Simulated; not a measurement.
# Ba12O11, r2SCAN: a self-consistent calculation at fixed positions

Program: an electronic-structure code (development build), plane waves with its own PAW datasets. The cell is a crystal's, with a point defect. It was generated, and needn't be a real material.

## Input

Lengths are in Å, energies in eV and positions fractional. Keys for the starting density, mixing and convergence are left out.

```yaml
crystal:
  lattice:
    - [0.0, 5.55615427, 5.55615427]
    - [5.55615427, 0.0, 5.55615427]
    - [8.33423141, 8.33423141, 0.0]
  atoms:
    - { symbol: Ba, position: [0.0, 0.0, 0.0] }
    - { symbol: Ba, position: [0.0, 0.0, 0.333333333] }
    - { symbol: Ba, position: [0.0, 0.0, 0.666666667], spin: 0.1667 }
    - { symbol: Ba, position: [0.0, 0.5, 0.0], spin: 0.1667 }
    - { symbol: Ba, position: [0.0, 0.5, 0.333333333] }
    - { symbol: Ba, position: [0.0, 0.5, 0.666666667], spin: 0.1667 }
    - { symbol: Ba, position: [0.5, 0.0, 0.0], spin: 0.1667 }
    - { symbol: Ba, position: [0.5, 0.0, 0.333333333] }
    - { symbol: Ba, position: [0.5, 0.0, 0.666666667], spin: 0.1667 }
    - { symbol: Ba, position: [0.5, 0.5, 0.0], spin: 0.1667 }
    - { symbol: Ba, position: [0.5, 0.5, 0.333333333] }
    - { symbol: Ba, position: [0.5, 0.5, 0.666666667] }
    - { symbol: O, position: [0.25, 0.25, 0.166666667] }
    - { symbol: O, position: [0.25, 0.25, 0.5] }
    - { symbol: O, position: [0.25, 0.25, 0.833333333] }
    - { symbol: O, position: [0.25, 0.75, 0.166666667] }
    - { symbol: O, position: [0.25, 0.75, 0.5] }
    - { symbol: O, position: [0.25, 0.75, 0.833333333] }
    - { symbol: O, position: [0.75, 0.25, 0.166666667] }
    - { symbol: O, position: [0.75, 0.25, 0.5] }
    - { symbol: O, position: [0.75, 0.25, 0.833333333] }
    - { symbol: O, position: [0.75, 0.75, 0.166666667] }
    - { symbol: O, position: [0.75, 0.75, 0.5] }
kpoints:
  mp_grid: { grid: [3, 3, 2], shift: [0.5, 0.5, 0.5] }
magnetization:
  spin_polarized: true
scf:
  occupations: { method: fermi_dirac, width: 0.0837 }
hamiltonian:
  pseudopotentials: { kind: paw }
  xc: r2scan
basis:
  ecutwfc: 500
total_charge: 1
```

## Result

- Free energy: -77869.8934 eV per cell, -3385.6475 eV per atom (its zero depends on the PAW datasets)
- Energy extrapolated to zero smearing: -77869.8927 eV per cell
- Valence electrons: 185
- k-points at the start of the run: 6
- Spin: collinear
- Total spin moment of the cell: about 1.1 μB

Electrons near each atom are the smooth valence density's integral over a sphere (radii in Å: Ba 1.40, O 0.95). The spheres may overlap, only waves up to 11 Å⁻¹ are summed, and the values aren't ionic charges. The spin moments are the program's own, from other spheres that don't overlap.

| Atom | Electrons | Spin moment, μB |
|---|---|---|
| Ba 1 | 7.40 | 0.00 |
| Ba 2 | 7.39 | 0.00 |
| Ba 3 | 7.38 | 0.03 |
| Ba 4 | 7.38 | 0.03 |
| Ba 5 | 7.39 | 0.00 |
| Ba 6 | 7.38 | 0.03 |
| Ba 7 | 7.38 | 0.03 |
| Ba 8 | 7.39 | 0.00 |
| Ba 9 | 7.38 | 0.03 |
| Ba 10 | 7.38 | 0.03 |
| Ba 11 | 7.39 | 0.00 |
| Ba 12 | 7.40 | 0.00 |
| O 13 | 5.60 | 0.03 |
| O 14 | 5.60 | 0.03 |
| O 15 | 5.60 | 0.00 |
| O 16 | 5.60 | 0.00 |
| O 17 | 5.60 | 0.00 |
| O 18 | 5.60 | 0.00 |
| O 19 | 5.60 | 0.00 |
| O 20 | 5.60 | 0.00 |
| O 21 | 5.60 | 0.00 |
| O 22 | 5.60 | 0.00 |
| O 23 | 5.60 | 0.00 |

Long-wave Fourier components of the smooth valence density, as its integral over the cell times exp(-iG·r), in electrons:

| h k l | d, Å | Re | Im |
|---|---|---|---|
| 0 0 1 | 9.623 | -3.03 | -5.25 |
| 1 1 1 | 6.805 | 2.95 | 5.11 |
| 0 1 1 | 6.416 | 5.14 | -2.97 |
| 1 0 1 | 6.416 | 5.14 | -2.97 |
| 0 1 0 | 6.416 | 0.00 | -5.83 |
| 1 0 0 | 6.416 | 0.00 | -5.83 |
| 1 1 2 | 5.556 | -2.86 | 4.95 |
| 1 1 0 | 5.556 | 5.88 | 0.00 |
| 0 0 2 | 4.812 | 2.77 | -4.80 |
| 0 1 2 | 4.668 | 4.90 | 2.83 |
| 1 0 2 | 4.668 | 4.90 | 2.83 |
| 1 0 -1 | 4.668 | -4.79 | -2.76 |
| 0 1 -1 | 4.668 | -4.79 | -2.76 |
| 1 1 3 | 3.929 | -5.23 | 0.00 |

This state isn't known to be the ground state.
